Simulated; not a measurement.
# MoSr2O6Co, a composed functional: a self-consistent calculation at fixed positions

Program: an electronic-structure code (development build), plane waves with its own PAW datasets. The cell is a known structure type with other elements put in, then strained and with its atoms displaced. It was generated, and needn't be a real material.

## Input

Lengths are in Å, energies in eV and positions fractional. Keys for the starting density, mixing and convergence are left out.

```yaml
crystal:
  lattice:
    - [-0.012572, 3.860059, 3.751904]
    - [3.900214, -0.13563, 3.874963]
    - [3.770113, 3.853016, -0.005529]
  atoms:
    - { symbol: Mo, position: [0.022797, 0.955451, 0.989137] }
    - { symbol: Sr, position: [0.262762, 0.262306, 0.231929] }
    - { symbol: Sr, position: [0.724551, 0.755842, 0.761737] }
    - { symbol: O, position: [0.760495, 0.261857, 0.234215] }
    - { symbol: O, position: [0.245316, 0.764282, 0.222907] }
    - { symbol: O, position: [0.241102, 0.735569, 0.744703] }
    - { symbol: O, position: [0.795098, 0.247719, 0.728613] }
    - { symbol: O, position: [0.285273, 0.222227, 0.74179] }
    - { symbol: O, position: [0.750118, 0.721966, 0.253977] }
    - { symbol: Co, position: [0.490137, 0.503955, 0.526053] }
kpoints:
  mp_grid: { grid: [3, 2, 3], shift: [0, 0, 0] }
magnetization:
  spin_polarized: false
scf:
  occupations: { method: gaussian, width: 0.104 }
hamiltonian:
  pseudopotentials: { kind: paw }
  xc: { preset: r2scan0, exx: 0.388 }
basis:
  ecutwfc: 500
```

## Result

The hybrid ran on the mesh above. Its free energy and density were then corrected to a 4×4×4 mesh, by adding the change that an r2SCAN run showed between the two meshes.

- Free energy: -20616.5817 eV per cell, -2061.6582 eV per atom (its zero depends on the PAW datasets)
- Valence electrons: 87
- k-points at the start of the run: 10
- Spin: not polarised

Electrons near each atom are the smooth valence density's integral over a sphere (radii in Å: Mo 1.40, Sr 1.40, O 0.95, Co 1.39). The spheres may overlap, only waves up to 11 Å⁻¹ are summed, and the values aren't ionic charges.

| Atom | Electrons |
|---|---|
| Mo 1 | 13.89 |
| Sr 2 | 8.05 |
| Sr 3 | 8.07 |
| O 4 | 5.74 |
| O 5 | 5.88 |
| O 6 | 6.00 |
| O 7 | 5.80 |
| O 8 | 5.82 |
| O 9 | 5.85 |
| Co 10 | 17.77 |

Long-wave Fourier components of the smooth valence density, as the integral over the cell of the density times exp(-iG·r), in electrons:

| h k l | d, Å | Re | Im |
|---|---|---|---|
| 0 1 0 | 4.606 | -5.25 | 2.93 |
| 1 0 0 | 4.414 | -4.83 | -2.31 |
| 0 0 1 | 4.404 | -2.75 | 3.03 |
| 1 1 1 | 4.399 | -4.42 | 3.52 |
| 1 0 1 | 3.921 | 21.3 | -3.48 |
| 0 1 1 | 3.838 | 20.3 | 3.41 |
| 1 1 0 | 3.813 | 20.9 | -0.37 |
| 1 -1 0 | 2.793 | 17.6 | -2.57 |
| 0 1 -1 | 2.779 | 18.3 | 2.21 |
| 1 2 1 | 2.746 | 17.7 | -2.26 |
| 1 1 2 | 2.695 | 17.4 | -2.92 |
| 2 1 1 | 2.690 | 18.1 | 1.95 |
| 1 0 -1 | 2.666 | 16.8 | 0.72 |
| 1 -1 1 | 2.406 | -7.25 | -1.50 |

This state isn't known to be the ground state. Spin polarisation was switched off, and a magnetic state may lie much lower.
